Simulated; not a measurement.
# Cs2F12Nb2, PBE: a self-consistent calculation at fixed positions

Program: an electronic-structure code (development build), plane waves with its own PAW datasets. The cell is a slab in vacuum. It was generated, and needn't be a real material.

## Input

Lengths are in Å, energies in eV and positions fractional. Keys for the starting density, mixing and convergence are left out.

```yaml
crystal:
  lattice:
    - [5.284601, 0.0, 0.0]
    - [-0.648183, 5.18359, 0.0]
    - [0.0, 0.0, 21.433101]
  atoms:
    - { symbol: Cs, position: [0.979527, 0.970835, 0.022821] }
    - { symbol: Cs, position: [0.885244, 0.873534, 0.270631] }
    - { symbol: F, position: [0.229851, 0.137973, 0.167089] }
    - { symbol: F, position: [0.119635, 0.013144, 0.409606] }
    - { symbol: F, position: [0.560357, 0.266884, 0.072612] }
    - { symbol: F, position: [0.435309, 0.158321, 0.324326] }
    - { symbol: F, position: [0.151547, 0.542778, 0.107312] }
    - { symbol: F, position: [0.084174, 0.418894, 0.344938] }
    - { symbol: F, position: [0.650288, 0.759236, 0.131935] }
    - { symbol: F, position: [0.540647, 0.632544, 0.369544] }
    - { symbol: F, position: [0.329321, 0.58853, 0.219191] }
    - { symbol: F, position: [0.226364, 0.461147, 0.465197] }
    - { symbol: F, position: [0.705176, 0.309011, 0.197948] }
    - { symbol: F, position: [0.613975, 0.209506, 0.433507] }
    - { symbol: Nb, position: [0.440784, 0.412687, 0.15058] }
    - { symbol: Nb, position: [0.32936, 0.328914, 0.385423] }
kpoints:
  mp_grid: { grid: [4, 4, 1], shift: [0.0, 0.0, 0.0] }
magnetization:
  spin_polarized: false
scf:
  occupations: { method: gaussian, width: 0.0403 }
  lower_state_search: "off"
hamiltonian:
  pseudopotentials: { kind: paw }
  xc: pbe
basis:
  ecutwfc: 420
```

## Result

- Free energy: -30159.0678 eV per cell, -1884.9417 eV per atom (its zero depends on the PAW datasets)
- Energy extrapolated to zero smearing: -30159.0621 eV per cell
- Valence electrons: 128
- k-points at the start of the run: 10
- Spin: not polarised

Electrons near each atom are the smooth valence density's integral over a sphere (radii in Å: Cs 1.40, F 0.96, Nb 1.40). The spheres may overlap, only waves up to 11 Å⁻¹ are summed, and the values aren't ionic charges.

| Atom | Electrons |
|---|---|
| Cs 1 | 6.67 |
| Cs 2 | 6.69 |
| F 3 | 6.82 |
| F 4 | 6.71 |
| F 5 | 6.72 |
| F 6 | 6.88 |
| F 7 | 6.72 |
| F 8 | 6.92 |
| F 9 | 6.70 |
| F 10 | 6.76 |
| F 11 | 6.73 |
| F 12 | 6.68 |
| F 13 | 6.74 |
| F 14 | 6.67 |
| Nb 15 | 12.59 |
| Nb 16 | 13.49 |

Long-wave Fourier components of the smooth valence density, as its integral over the cell times exp(-iG·r), in electrons:

| h k l | d, Å | Re | Im |
|---|---|---|---|
| 0 0 1 | 21.433 | -2.52 | -86.0 |
| 0 0 2 | 10.717 | -5.60 | 1.48 |
| 0 0 3 | 7.144 | -6.63 | -38.4 |
| 0 0 4 | 5.358 | -31.8 | 15.5 |
| 1 0 0 | 5.244 | -19.5 | -21.7 |
| 0 1 0 | 5.184 | -17.9 | -26.3 |
| 1 0 1 | 5.093 | -13.0 | 28.7 |
| 1 0 -1 | 5.093 | 14.8 | -4.95 |
| 0 1 1 | 5.038 | -13.5 | 23.4 |
| 0 1 -1 | 5.038 | 18.4 | -5.79 |
| 1 0 2 | 4.710 | 15.4 | 3.27 |
| 1 0 -2 | 4.710 | -3.07 | -6.58 |
| 0 1 2 | 4.666 | 12.2 | 2.18 |
| 0 1 -2 | 4.666 | -2.79 | -10.7 |

This state isn't known to be the ground state.
